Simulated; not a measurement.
# Mn2N2, PBEsol: a self-consistent calculation at fixed positions

Program: an electronic-structure code (development build), plane waves with its own PAW datasets. The cell is a known structure type with other elements put in, at an estimated volume. It was generated, and needn't be a real material.

## Input

Lengths are in Å, energies in eV and positions fractional. Keys for the starting density, mixing and convergence are left out.

```yaml
crystal:
  lattice:
    - [4.22793306, 2.11396653, 2.11396653]
    - [2.11396653, 4.22793306, 2.11396653]
    - [2.11396653, 2.11396653, 4.22793306]
  atoms:
    - { symbol: Mn, position: [0.0, 0.0, 0.0], spin: 4.0 }
    - { symbol: Mn, position: [0.5, 0.5, 0.5], spin: 4.0 }
    - { symbol: "N", position: [0.25, 0.25, 0.25] }
    - { symbol: "N", position: [0.75, 0.75, 0.75] }
kpoints:
  mp_grid: { grid: [7, 7, 7], shift: [0.5, 0.5, 0.5] }
magnetization:
  spin_polarized: true
scf:
  occupations: { method: fermi_dirac, width: 0.018 }
hamiltonian:
  pseudopotentials: { kind: paw }
  xc: pbesol
basis:
  ecutwfc: 420
```

## Result

- Free energy: -8495.3928 eV per cell, -2123.8482 eV per atom (its zero depends on the PAW datasets)
- Energy extrapolated to zero smearing: -8495.3913 eV per cell
- Valence electrons: 40
- k-points at the start of the run: 44
- Spin: collinear
- Total spin moment of the cell: about 6.5 μB

Electrons near each atom are the smooth valence density's integral over a sphere (radii in Å: Mn 1.40, N 1.02). The spheres may overlap, only waves up to 11 Å⁻¹ are summed, and the values aren't ionic charges. The spin moments are the program's own, from other spheres that don't overlap.

| Atom | Electrons | Spin moment, μB |
|---|---|---|
| Mn 1 | 14.83 | 2.91 |
| Mn 2 | 14.83 | 2.91 |
| N 3 | 4.87 | 0.04 |
| N 4 | 4.87 | 0.04 |

Long-wave Fourier components of the smooth valence density, as its integral over the cell times exp(-iG·r), in electrons:

| h k l | d, Å | Re | Im |
|---|---|---|---|
| 1 0 1 | 2.441 | 12.4 | 0.00 |
| 0 1 1 | 2.441 | 12.4 | 0.00 |
| 1 1 0 | 2.441 | 12.4 | 0.00 |
| 2 2 2 | 2.441 | 12.4 | 0.00 |
| 1 1 2 | 2.114 | 20.3 | 0.00 |
| 1 2 1 | 2.114 | 20.3 | 0.00 |
| 2 1 1 | 2.114 | 20.3 | 0.00 |
| 0 1 -1 | 1.495 | 12.4 | 0.00 |
| 1 0 -1 | 1.495 | 12.4 | 0.00 |
| 1 -1 0 | 1.495 | 12.4 | 0.00 |
| 2 3 3 | 1.495 | 12.4 | 0.00 |
| 3 2 3 | 1.495 | 12.4 | 0.00 |
| 3 3 2 | 1.495 | 12.4 | 0.00 |
| 2 1 3 | 1.275 | 6.65 | 0.00 |

This state isn't known to be the ground state.
